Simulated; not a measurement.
# B2O6V2, r2SCAN +U: a self-consistent calculation at fixed positions

Program: an electronic-structure code (development build), plane waves with its own PAW datasets. The cell is strained, with displaced atoms. It was generated, and needn't be a real material.

## Input

Lengths are in Å, energies in eV and positions fractional. Keys for the starting density, mixing and convergence are left out.

```yaml
crystal:
  lattice:
    - [2.363601, 4.017335, 0.079177]
    - [-2.339254, 4.003278, 0.006699]
    - [0.067537, -2.621786, 4.855409]
  atoms:
    - { symbol: B, position: [0.277902, 0.246553, 0.752575] }
    - { symbol: B, position: [0.773823, 0.741477, 0.271028] }
    - { symbol: O, position: [0.945532, 0.303214, 0.779119] }
    - { symbol: O, position: [0.53268, 0.967232, 0.749439] }
    - { symbol: O, position: [0.282206, 0.527998, 0.715183] }
    - { symbol: O, position: [0.035433, 0.783641, 0.271131] }
    - { symbol: O, position: [0.44063, 0.052146, 0.280899] }
    - { symbol: O, position: [0.765796, 0.443674, 0.258638] }
    - { symbol: V, position: [0.978318, 0.025256, 0.997081] }
    - { symbol: V, position: [0.501844, 0.48545, 0.498501] }
kpoints:
  mp_grid: { grid: [5, 5, 4], shift: [0.0, 0.0, 0.0] }
magnetization:
  spin_polarized: true
scf:
  occupations: { method: fermi_dirac }
hamiltonian:
  pseudopotentials: { kind: paw }
  xc: r2scan
  hubbard:
    projectors: all-electron-ortho-atomic
    sites: [{ species: V, l: d, u_eff: 3.18 }]
basis:
  ecutwfc: 500
```

## Result

- Free energy: -9564.5694 eV per cell, -956.4569 eV per atom (its zero depends on the PAW datasets)
- Energy extrapolated to zero smearing: -9564.5693 eV per cell
- Valence electrons: 68
- k-points at the start of the run: 51
- Spin: collinear
- Total spin moment of the cell: about 4.0 μB

Electrons near each atom are the smooth valence density's integral over a sphere (radii in Å: B 1.15, O 0.95, V 1.40). The spheres may overlap, only waves up to 11 Å⁻¹ are summed, and the values aren't ionic charges. The spin moments are the program's own, from other spheres that don't overlap.

| Atom | Electrons | Spin moment, μB |
|---|---|---|
| B 1 | 5.31 | 0.01 |
| B 2 | 5.06 | 0.01 |
| O 3 | 5.86 | -0.02 |
| O 4 | 6.06 | -0.01 |
| O 5 | 6.00 | -0.02 |
| O 6 | 5.97 | -0.01 |
| O 7 | 5.86 | -0.02 |
| O 8 | 6.00 | -0.01 |
| V 9 | 12.25 | 1.58 |
| V 10 | 12.93 | 1.40 |

Long-wave Fourier components of the smooth valence density, as the integral over the cell of the density times exp(-iG·r), in electrons:

| h k l | d, Å | Re | Im |
|---|---|---|---|
| 0 0 1 | 4.881 | -2.55 | 0.02 |
| 1 0 0 | 3.955 | -0.69 | 1.24 |
| 0 1 0 | 3.884 | -0.70 | -3.73 |
| 1 1 -1 | 3.847 | 0.62 | -1.74 |
| 0 1 -1 | 3.565 | 10.8 | 0.07 |
| 1 1 0 | 3.549 | 10.5 | -0.02 |
| 1 0 -1 | 3.499 | 12.3 | 4.73 |
| 1 0 1 | 2.772 | 22.1 | 0.34 |
| 0 1 1 | 2.693 | 20.6 | -3.53 |
| 1 1 -2 | 2.676 | 18.1 | 2.58 |
| 0 0 2 | 2.441 | -9.71 | 3.24 |
| 0 1 -2 | 2.390 | -0.84 | -3.34 |
| 1 1 1 | 2.389 | 0.04 | -3.63 |
| 1 -1 0 | 2.351 | 4.19 | -0.43 |

This state isn't known to be the ground state.
